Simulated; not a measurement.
# S7SeY4K2Cu2, a composed functional: a self-consistent calculation at fixed positions

Program: an electronic-structure code (development build), plane waves with its own PAW datasets. The cell is a crystal's, with a point defect. It was generated, and needn't be a real material.

## Input

Lengths are in Å, energies in eV and positions fractional. Keys for the starting density, mixing and convergence are left out.

```yaml
crystal:
  lattice:
    - [3.913582, -0.023697, -0.035892]
    - [1.996846, -6.590952, -0.012009]
    - [0.124274, 0.012162, -13.708779]
  atoms:
    - { symbol: S, position: [0.225888, 0.468898, 0.364967] }
    - { symbol: S, position: [0.72033, 0.522911, 0.883713] }
    - { symbol: S, position: [0.731621, 0.554259, 0.610044] }
    - { symbol: Se, position: [0.273862, 0.492386, 0.100302] }
    - { symbol: "Y", position: [0.3896, 0.262415, 0.936685] }
    - { symbol: "Y", position: [0.631271, 0.724368, 0.454008] }
    - { symbol: "Y", position: [0.591817, 0.740781, 0.061974] }
    - { symbol: "Y", position: [0.373535, 0.25969, 0.571619] }
    - { symbol: S, position: [0.010045, 0.022911, 0.007059] }
    - { symbol: S, position: [0.063665, 0.005919, 0.515757] }
    - { symbol: K, position: [0.112384, 0.794993, 0.737778] }
    - { symbol: K, position: [0.909684, 0.233461, 0.255056] }
    - { symbol: S, position: [0.440858, 0.082408, 0.759011] }
    - { symbol: S, position: [0.561129, 0.864904, 0.225037] }
    - { symbol: Cu, position: [0.813441, 0.339656, 0.755693] }
    - { symbol: Cu, position: [0.183476, 0.662721, 0.241519] }
kpoints:
  mp_grid: { grid: [5, 3, 2], shift: [0.5, 0.5, 0.5] }
magnetization:
  spin_polarized: false
scf:
  occupations: { method: gaussian, width: 0.0944 }
  lower_state_search: "off"
hamiltonian:
  pseudopotentials: { kind: paw }
  xc: { exchange: { b88: 0.74, rpbe: 0.26 }, correlation: pbe }
basis:
  ecutwfc: 420
```

## Result

- Free energy: -43632.7875 eV per cell, -2727.0492 eV per atom (its zero depends on the PAW datasets)
- Energy extrapolated to zero smearing: -43632.7875 eV per cell
- Valence electrons: 158
- k-points at the start of the run: 15
- Spin: not polarised

Electrons near each atom are the smooth valence density's integral over a sphere (radii in Å: S 1.32, Se 1.40, Y 1.40, K 1.40, Cu 1.40). The spheres may overlap, only waves up to 11 Å⁻¹ are summed, and the values aren't ionic charges.

| Atom | Electrons |
|---|---|
| S 1 | 5.49 |
| S 2 | 5.57 |
| S 3 | 5.52 |
| Se 4 | 15.48 |
| Y 5 | 8.96 |
| Y 6 | 8.91 |
| Y 7 | 9.19 |
| Y 8 | 8.84 |
| S 9 | 5.44 |
| S 10 | 5.46 |
| K 11 | 7.95 |
| K 12 | 7.89 |
| S 13 | 5.40 |
| S 14 | 5.52 |
| Cu 15 | 18.66 |
| Cu 16 | 19.02 |

Long-wave Fourier components of the smooth valence density, as its integral over the cell times exp(-iG·r), in electrons:

| h k l | d, Å | Re | Im |
|---|---|---|---|
| 0 0 1 | 13.707 | 10.7 | -4.04 |
| 0 0 2 | 6.854 | -19.4 | -14.7 |
| 0 1 0 | 6.579 | -30.6 | 0.97 |
| 0 1 -1 | 5.936 | -39.5 | -9.55 |
| 0 1 1 | 5.926 | 23.5 | 7.26 |
| 0 1 -2 | 4.751 | 3.10 | -5.77 |
| 0 1 2 | 4.741 | 17.2 | 6.48 |
| 0 0 3 | 4.569 | -6.67 | -5.94 |
| 1 1 0 | 3.763 | 10.9 | 2.99 |
| 0 1 -3 | 3.756 | 1.57 | -11.1 |
| 0 1 3 | 3.749 | 4.49 | 3.02 |
| 1 0 0 | 3.738 | 0.66 | -11.4 |
| 1 1 1 | 3.645 | 26.3 | 8.56 |
| 1 0 1 | 3.623 | -30.9 | -8.44 |

This state isn't known to be the ground state.
